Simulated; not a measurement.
# YNb6Sn6, r2SCAN: a self-consistent calculation at fixed positions

Program: an electronic-structure code (development build), plane waves with its own PAW datasets. The cell is a slab in vacuum. It was generated, and needn't be a real material.

## Input

Lengths are in Å, energies in eV and positions fractional. Keys for the starting density, mixing and convergence are left out.

```yaml
crystal:
  lattice:
    - [9.748026, 0.0, 0.0]
    - [0.155972, -5.838146, 0.0]
    - [0.0, 0.0, 20.46236276]
  atoms:
    - { symbol: "Y", position: [0.497623, 0.434687, 0.57924181] }
    - { symbol: Nb, position: [0.259443, 0.669732, 0.46143398] }
    - { symbol: Nb, position: [0.259852, 0.172947, 0.46118423] }
    - { symbol: Nb, position: [0.258283, 0.920841, 0.5846032] }
    - { symbol: Nb, position: [0.749027, 0.922685, 0.57949945] }
    - { symbol: Nb, position: [0.752731, 0.161192, 0.46019835] }
    - { symbol: Nb, position: [0.752892, 0.680069, 0.46120614] }
    - { symbol: Sn, position: [0.177608, 0.43036, 0.57791241] }
    - { symbol: Sn, position: [0.830392, 0.441013, 0.58041872] }
    - { symbol: Sn, position: [0.000908, 0.920507, 0.50128251] }
    - { symbol: Sn, position: [0.004735, 0.423841, 0.42059082] }
    - { symbol: Sn, position: [0.506864, 0.920887, 0.5052558] }
    - { symbol: Sn, position: [0.504049, 0.406716, 0.4153968] }
kpoints:
  mp_grid: { grid: [2, 3, 1], shift: [0.0, 0.5, 0.0] }
magnetization:
  spin_polarized: false
scf:
  occupations: { method: fermi_dirac }
  lower_state_search: "off"
hamiltonian:
  pseudopotentials: { kind: paw }
  xc: r2scan
efield:
  axis: 3
  dipole_correction: true
basis:
  ecutwfc: 500
```

## Result

- Free energy: -67465.7086 eV per cell, -5189.6699 eV per atom (its zero depends on the PAW datasets)
- Energy extrapolated to zero smearing: -67465.4700 eV per cell
- Valence electrons: 173
- k-points at the start of the run: 4
- Spin: not polarised

Electrons near each atom are the smooth valence density's integral over a sphere (radii in Å: Y 1.40, Nb 1.40, Sn 1.40). The spheres may overlap, only waves up to 11 Å⁻¹ are summed, and the values aren't ionic charges.

| Atom | Electrons |
|---|---|
| Y 1 | 8.72 |
| Nb 2 | 11.22 |
| Nb 3 | 11.22 |
| Nb 4 | 11.12 |
| Nb 5 | 11.22 |
| Nb 6 | 11.25 |
| Nb 7 | 11.27 |
| Sn 8 | 12.29 |
| Sn 9 | 12.26 |
| Sn 10 | 12.32 |
| Sn 11 | 12.24 |
| Sn 12 | 12.44 |
| Sn 13 | 12.30 |

Long-wave Fourier components of the smooth valence density, as its integral over the cell times exp(-iG·r), in electrons:

| h k l | d, Å | Re | Im |
|---|---|---|---|
| 0 0 1 | 20.462 | -157 | 5.43 |
| 0 0 2 | 10.231 | 116 | -7.05 |
| 1 0 0 | 9.745 | 0.45 | 0.05 |
| 1 0 1 | 8.798 | -0.10 | 0.91 |
| 1 0 -1 | 8.798 | -0.97 | -1.27 |
| 1 0 2 | 7.056 | 0.02 | -1.19 |
| 1 0 -2 | 7.056 | 1.29 | 2.15 |
| 0 0 3 | 6.821 | -62.4 | 3.12 |
| 0 1 0 | 5.838 | -9.70 | -2.93 |
| 0 1 1 | 5.614 | 0.86 | 6.17 |
| 0 1 -1 | 5.614 | 10.7 | -4.04 |
| 1 0 3 | 5.588 | -0.04 | 0.67 |
| 1 0 -3 | 5.588 | -1.03 | -2.21 |
| 0 0 4 | 5.116 | 13.2 | 5.38 |

This state isn't known to be the ground state.
